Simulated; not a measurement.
# Te2Zr6Ni, r2SCAN: a self-consistent calculation at fixed positions

Program: an electronic-structure code (development build), plane waves with its own PAW datasets. The cell is a known structure type with other elements put in, at an estimated volume. It was generated, and needn't be a real material.

## Input

Lengths are in Å, energies in eV and positions fractional. Keys for the starting density, mixing and convergence are left out.

```yaml
crystal:
  lattice:
    - [7.821764, 0.0, 0.0]
    - [-3.910882, 6.77385, 0.0]
    - [0.0, 0.0, 3.65907]
  atoms:
    - { symbol: Te, position: [0.3333, 0.6667, 0.5] }
    - { symbol: Te, position: [0.6667, 0.3333, 0.5] }
    - { symbol: Zr, position: [0.5961, 0.0, 0.0] }
    - { symbol: Zr, position: [0.4039, 0.4039, 0.0] }
    - { symbol: Zr, position: [0.0, 0.5961, 0.0] }
    - { symbol: Zr, position: [0.2428, 0.0, 0.5] }
    - { symbol: Zr, position: [0.7572, 0.7572, 0.5] }
    - { symbol: Zr, position: [0.0, 0.2428, 0.5] }
    - { symbol: Ni, position: [0.0, 0.0, 0.0] }
kpoints:
  mp_grid: { grid: [3, 3, 5], shift: [0.0, 0.0, 0.5] }
magnetization:
  spin_polarized: false
scf:
  occupations: { method: gaussian, width: 0.0183 }
  lower_state_search: "off"
hamiltonian:
  pseudopotentials: { kind: paw }
  xc: r2scan
basis:
  ecutwfc: 500
```

## Result

- Free energy: -45010.9251 eV per cell, -5001.2139 eV per atom (its zero depends on the PAW datasets)
- Energy extrapolated to zero smearing: -45010.9240 eV per cell
- Valence electrons: 122
- k-points at the start of the run: 12
- Spin: not polarised

Electrons near each atom are the smooth valence density's integral over a sphere (radii in Å: Te 1.40, Zr 1.40, Ni 1.38). The spheres may overlap, only waves up to 11 Å⁻¹ are summed, and the values aren't ionic charges.

| Atom | Electrons |
|---|---|
| Te 1 | 14.38 |
| Te 2 | 14.38 |
| Zr 3 | 9.99 |
| Zr 4 | 9.99 |
| Zr 5 | 9.99 |
| Zr 6 | 10.03 |
| Zr 7 | 10.02 |
| Zr 8 | 10.03 |
| Ni 9 | 17.90 |

Long-wave Fourier components of the smooth valence density, as its integral over the cell times exp(-iG·r), in electrons:

| h k l | d, Å | Re | Im |
|---|---|---|---|
| 0 1 0 | 6.774 | 7.50 | 0.00 |
| 1 0 0 | 6.774 | 7.50 | 0.00 |
| 1 -1 0 | 6.774 | 7.48 | 0.00 |
| 1 1 0 | 3.911 | 21.0 | 1.26 |
| 1 -2 0 | 3.911 | 21.0 | 1.26 |
| 2 -1 0 | 3.911 | 21.0 | -1.26 |
| 0 0 1 | 3.659 | -6.84 | 0.00 |
| 0 2 0 | 3.387 | 8.84 | 0.00 |
| 2 0 0 | 3.387 | 8.84 | 0.00 |
| 2 -2 0 | 3.387 | 8.86 | 0.00 |
| 0 1 1 | 3.219 | 13.0 | 0.00 |
| 0 1 -1 | 3.219 | 13.0 | 0.00 |
| 1 0 1 | 3.219 | 13.0 | 0.00 |
| 1 0 -1 | 3.219 | 13.0 | 0.00 |

This state isn't known to be the ground state.
